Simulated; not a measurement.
# O6Zn2B2Na4, PBE: a self-consistent calculation at fixed positions

Program: an electronic-structure code (development build), plane waves with its own PAW datasets. The cell is a crystal's, with a point defect. It was generated, and needn't be a real material.

## Input

Lengths are in Å, energies in eV and positions fractional. Keys for the starting density, mixing and convergence are left out.

```yaml
crystal:
  lattice:
    - [5.500512, -0.075984, -0.108158]
    - [-0.070371, 5.224453, 0.063635]
    - [-0.097859, 0.062167, 5.331168]
  atoms:
    - { symbol: O, position: [0.254315, 0.956962, 0.659887] }
    - { symbol: O, position: [0.254151, 0.536167, 0.654456] }
    - { symbol: O, position: [0.737428, 0.053482, 0.345238] }
    - { symbol: O, position: [0.754851, 0.458175, 0.342637] }
    - { symbol: Zn, position: [0.760212, 0.751358, 0.877793] }
    - { symbol: Zn, position: [0.252198, 0.243782, 0.102817] }
    - { symbol: B, position: [0.25437, 0.750499, 0.027557] }
    - { symbol: O, position: [0.748769, 0.239051, 0.973594] }
    - { symbol: Na, position: [0.481147, 0.74947, 0.374579] }
    - { symbol: Na, position: [0.016392, 0.738873, 0.35809] }
    - { symbol: Na, position: [0.989458, 0.24689, 0.640247] }
    - { symbol: Na, position: [0.519959, 0.247067, 0.642158] }
    - { symbol: O, position: [0.257639, 0.759904, 0.790276] }
    - { symbol: B, position: [0.758163, 0.261405, 0.218042] }
kpoints:
  mp_grid: { grid: [4, 4, 4], shift: [0.5, 0.0, 0.5] }
magnetization:
  spin_polarized: true
scf:
  occupations: { method: methfessel_paxton, width: 0.0313 }
hamiltonian:
  pseudopotentials: { kind: paw }
  xc: pbe
total_charge: -2
basis:
  ecutwfc: 420
```

## Result

- Free energy: -16273.6582 eV per cell, -1162.4042 eV per atom (its zero depends on the PAW datasets)
- Energy extrapolated to zero smearing: -16273.6582 eV per cell
- Valence electrons: 104
- k-points at the start of the run: 32
- Spin: collinear
- Total spin moment of the cell: about 0.8 μB

Electrons near each atom are the smooth valence density's integral over a sphere (radii in Å: O 0.95, Zn 1.40, B 1.15, Na 1.40). The spheres may overlap, only waves up to 11 Å⁻¹ are summed, and the values aren't ionic charges. The spin moments are the program's own, from other spheres that don't overlap.

| Atom | Electrons | Spin moment, μB |
|---|---|---|
| O 1 | 6.24 | 0.01 |
| O 2 | 5.90 | 0.02 |
| O 3 | 6.06 | 0.01 |
| O 4 | 6.10 | 0.01 |
| Zn 5 | 11.16 | 0.04 |
| Zn 6 | 11.19 | 0.02 |
| B 7 | 4.14 | 0.04 |
| O 8 | 5.96 | 0.01 |
| Na 9 | 8.97 | 0.01 |
| Na 10 | 8.97 | 0.01 |
| Na 11 | 8.91 | 0.00 |
| Na 12 | 8.93 | 0.00 |
| O 13 | 6.65 | 0.06 |
| B 14 | 7.00 | 0.00 |

Long-wave Fourier components of the smooth valence density, as its integral over the cell times exp(-iG·r), in electrons:

| h k l | d, Å | Re | Im |
|---|---|---|---|
| 1 0 0 | 5.496 | -0.23 | 0.08 |
| 0 0 1 | 5.327 | -7.21 | 4.55 |
| 0 1 0 | 5.222 | 0.56 | -0.64 |
| 1 0 -1 | 3.899 | -6.17 | 1.80 |
| 1 -1 0 | 3.837 | -3.98 | -0.68 |
| 0 1 1 | 3.773 | 1.49 | -2.06 |
| 1 0 1 | 3.755 | 7.93 | 1.12 |
| 1 1 0 | 3.736 | 1.83 | 0.12 |
| 0 1 -1 | 3.687 | 0.60 | -4.14 |
| 1 -1 -1 | 3.179 | 11.4 | -0.17 |
| 1 1 -1 | 3.072 | -9.69 | -1.82 |
| 1 -1 1 | 3.052 | 10.1 | -2.32 |
| 1 1 1 | 3.046 | -9.41 | 3.39 |
| 2 0 0 | 2.748 | -18.4 | 1.20 |

This state isn't known to be the ground state.
